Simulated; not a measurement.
# Ga2Ca2N2, PBE: a self-consistent calculation at fixed positions

Program: an electronic-structure code (development build), plane waves with its own PAW datasets. The cell is disordered. It was generated, and needn't be a real material.

## Input

Lengths are in Å, energies in eV and positions fractional. Keys for the starting density, mixing and convergence are left out.

```yaml
crystal:
  lattice:
    - [4.635164, -0.617779, 0.54459]
    - [0.359617, 5.097548, 0.064422]
    - [0.149945, 0.992519, 4.271954]
  atoms:
    - { symbol: Ga, position: [0.680558, 0.529544, 0.010235] }
    - { symbol: Ga, position: [0.524886, 0.683897, 0.486192] }
    - { symbol: Ca, position: [0.975157, 0.335672, 0.528226] }
    - { symbol: Ca, position: [0.210235, 0.848071, 0.979432] }
    - { symbol: "N", position: [0.479334, 0.222893, 0.421921] }
    - { symbol: "N", position: [0.816624, 0.125531, 0.109493] }
kpoints:
  mp_grid: { grid: [4, 4, 4], shift: [0.5, 0.0, 0.5] }
magnetization:
  spin_polarized: false
scf:
  occupations: { method: cold, width: 0.0377 }
  lower_state_search: "off"
hamiltonian:
  pseudopotentials: { kind: paw }
  xc: pbe
basis:
  ecutwfc: 420
```

## Result

- Free energy: -11965.5497 eV per cell, -1994.2583 eV per atom (its zero depends on the PAW datasets)
- Energy extrapolated to zero smearing: -11965.5498 eV per cell
- Valence electrons: 56
- k-points at the start of the run: 32
- Spin: not polarised

Electrons near each atom are the smooth valence density's integral over a sphere (radii in Å: Ga 1.40, Ca 1.40, N 1.02). The spheres may overlap, only waves up to 11 Å⁻¹ are summed, and the values aren't ionic charges.

| Atom | Electrons |
|---|---|
| Ga 1 | 12.39 |
| Ga 2 | 12.18 |
| Ca 3 | 8.67 |
| Ca 4 | 8.55 |
| N 5 | 4.53 |
| N 6 | 4.54 |

Long-wave Fourier components of the smooth valence density, as its integral over the cell times exp(-iG·r), in electrons:

| h k l | d, Å | Re | Im |
|---|---|---|---|
| 0 1 0 | 4.940 | -11.1 | 4.49 |
| 1 0 0 | 4.656 | -8.67 | 8.96 |
| 0 0 1 | 4.221 | -0.48 | -4.07 |
| 0 1 1 | 3.696 | 0.53 | 3.60 |
| 1 -1 0 | 3.554 | 1.32 | 0.14 |
| 1 0 1 | 3.361 | 8.40 | 6.48 |
| 1 1 0 | 3.244 | 10.4 | -21.4 |
| 1 1 1 | 2.968 | 12.3 | -0.32 |
| 1 0 -1 | 2.936 | 2.20 | 0.76 |
| 0 1 -1 | 2.874 | 4.00 | 4.60 |
| 1 -1 -1 | 2.827 | -0.77 | -16.1 |
| 1 -1 1 | 2.622 | 0.02 | -17.7 |
| 0 2 0 | 2.470 | -4.47 | -4.20 |
| 0 2 1 | 2.410 | 11.6 | 2.64 |

This state isn't known to be the ground state.
